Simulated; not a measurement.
# CClH, revPBE: a self-consistent calculation at fixed positions

Program: an electronic-structure code (development build), plane waves with its own PAW datasets. The system is an isolated atom, molecule or cluster in a periodic box.

## Input

Lengths are in Å, energies in eV and positions fractional. Keys for the starting density, mixing and convergence are left out.

```yaml
crystal:
  lattice:
    - [12.436797, 0.0, 0.0]
    - [0.0, 13.245174, 0.0]
    - [0.0, 0.0, 11.755822]
  atoms:
    - { symbol: C, position: [0.483124361, 0.526974369, 0.507855479] }
    - { symbol: Cl, position: [0.555884685, 0.417010158, 0.4698414] }
    - { symbol: H, position: [0.444115315, 0.582989842, 0.5301586] }
kpoints:
  mp_grid: { grid: [1, 1, 1], shift: [0.0, 0.0, 0.0] }
magnetization:
  spin_polarized: false
scf:
  occupations: { method: gaussian, width: 0.061 }
  lower_state_search: "off"
hamiltonian:
  pseudopotentials: { kind: paw }
  xc: revpbe
basis:
  ecutwfc: 420
```

## Result

- Free energy: -1344.2446 eV per cell, -448.0815 eV per atom (its zero depends on the PAW datasets)
- Energy extrapolated to zero smearing: -1344.2102 eV per cell
- Valence electrons: 12
- k-points at the start of the run: 1
- Spin: not polarised

Electrons near each atom are the smooth valence density's integral over a sphere (radii in Å: C 1.06, Cl 1.28, H 0.66). The spheres may overlap, only waves up to 11 Å⁻¹ are summed, and the values aren't ionic charges.

| Atom | Electrons |
|---|---|
| C 1 | 3.88 |
| Cl 2 | 6.22 |
| H 3 | 1.05 |

Long-wave Fourier components of the smooth valence density, as its integral over the cell times exp(-iG·r), in electrons:

| h k l | d, Å | Re | Im |
|---|---|---|---|
| 0 1 0 | 13.245 | -10.5 | -2.21 |
| 1 0 0 | 12.437 | -11.0 | 1.56 |
| 0 0 1 | 11.756 | -11.3 | -0.89 |
| 1 1 0 | 9.066 | 11.0 | 0.69 |
| 1 -1 0 | 9.066 | 8.45 | -3.20 |
| 0 1 1 | 8.792 | 9.27 | 2.77 |
| 0 1 -1 | 8.792 | 10.6 | 1.33 |
| 1 0 1 | 8.543 | 10.9 | -0.66 |
| 1 0 -1 | 8.543 | 9.96 | -2.23 |
| 1 1 1 | 7.179 | -10.1 | -1.43 |
| 1 1 -1 | 7.179 | -10.6 | 0.16 |
| 1 -1 1 | 7.179 | -9.01 | 2.49 |
| 1 -1 -1 | 7.179 | -6.96 | 3.43 |
| 0 2 0 | 6.623 | 6.91 | 3.24 |

This state isn't known to be the ground state.
